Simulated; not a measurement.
# GeBr4, BLYP: a self-consistent calculation at fixed positions

Program: an electronic-structure code (development build), plane waves with its own PAW datasets. The system is an isolated atom, molecule or cluster in a periodic box.

## Input

Lengths are in Å, energies in eV and positions fractional. Keys for the starting density, mixing and convergence are left out.

```yaml
crystal:
  lattice:
    - [14.494293, 0.0, 0.0]
    - [0.0, 15.045757, 0.0]
    - [0.0, 0.0, 14.833751]
  atoms:
    - { symbol: Ge, position: [0.482340018, 0.496066696, 0.474590428] }
    - { symbol: Br, position: [0.388230075, 0.625999535, 0.469162954] }
    - { symbol: Br, position: [0.53552376, 0.460569043, 0.620654251] }
    - { symbol: Br, position: [0.611769925, 0.52473811, 0.379345749] }
    - { symbol: Br, position: [0.3967883, 0.374000465, 0.405083473] }
kpoints:
  mp_grid: { grid: [1, 1, 1], shift: [0.0, 0.0, 0.0] }
magnetization:
  spin_polarized: false
scf:
  occupations: { method: fermi_dirac, width: 0.0676 }
  lower_state_search: "off"
hamiltonian:
  pseudopotentials: { kind: paw }
  xc: blyp
basis:
  ecutwfc: 420
```

## Result

- Free energy: -15487.6358 eV per cell, -3097.5272 eV per atom (its zero depends on the PAW datasets)
- Energy extrapolated to zero smearing: -15487.6358 eV per cell
- Valence electrons: 42
- k-points at the start of the run: 1
- Spin: not polarised

Electrons near each atom are the smooth valence density's integral over a sphere (radii in Å: Ge 1.40, Br 1.40). The spheres may overlap, only waves up to 11 Å⁻¹ are summed, and the values aren't ionic charges.

| Atom | Electrons |
|---|---|
| Ge 1 | 12.87 |
| Br 2 | 5.99 |
| Br 3 | 5.99 |
| Br 4 | 5.99 |
| Br 5 | 5.97 |

Long-wave Fourier components of the smooth valence density, as its integral over the cell times exp(-iG·r), in electrons:

| h k l | d, Å | Re | Im |
|---|---|---|---|
| 0 1 0 | 15.046 | -36.4 | -0.95 |
| 0 0 1 | 14.834 | -35.5 | -7.28 |
| 1 0 0 | 14.494 | -35.8 | -4.09 |
| 0 1 1 | 10.563 | 30.7 | 5.75 |
| 0 1 -1 | 10.563 | 30.7 | -5.63 |
| 1 1 0 | 10.438 | 31.2 | 2.94 |
| 1 -1 0 | 10.438 | 31.5 | 0.42 |
| 1 0 1 | 10.367 | 29.1 | 9.76 |
| 1 0 -1 | 10.367 | 31.7 | -0.36 |
| 1 1 1 | 8.537 | -26.7 | -5.30 |
| 1 1 -1 | 8.537 | -27.4 | -0.72 |
| 1 -1 1 | 8.537 | -25.8 | -7.56 |
| 1 -1 -1 | 8.537 | -27.0 | 3.43 |
| 0 2 0 | 7.523 | 23.7 | 1.65 |

This state isn't known to be the ground state.
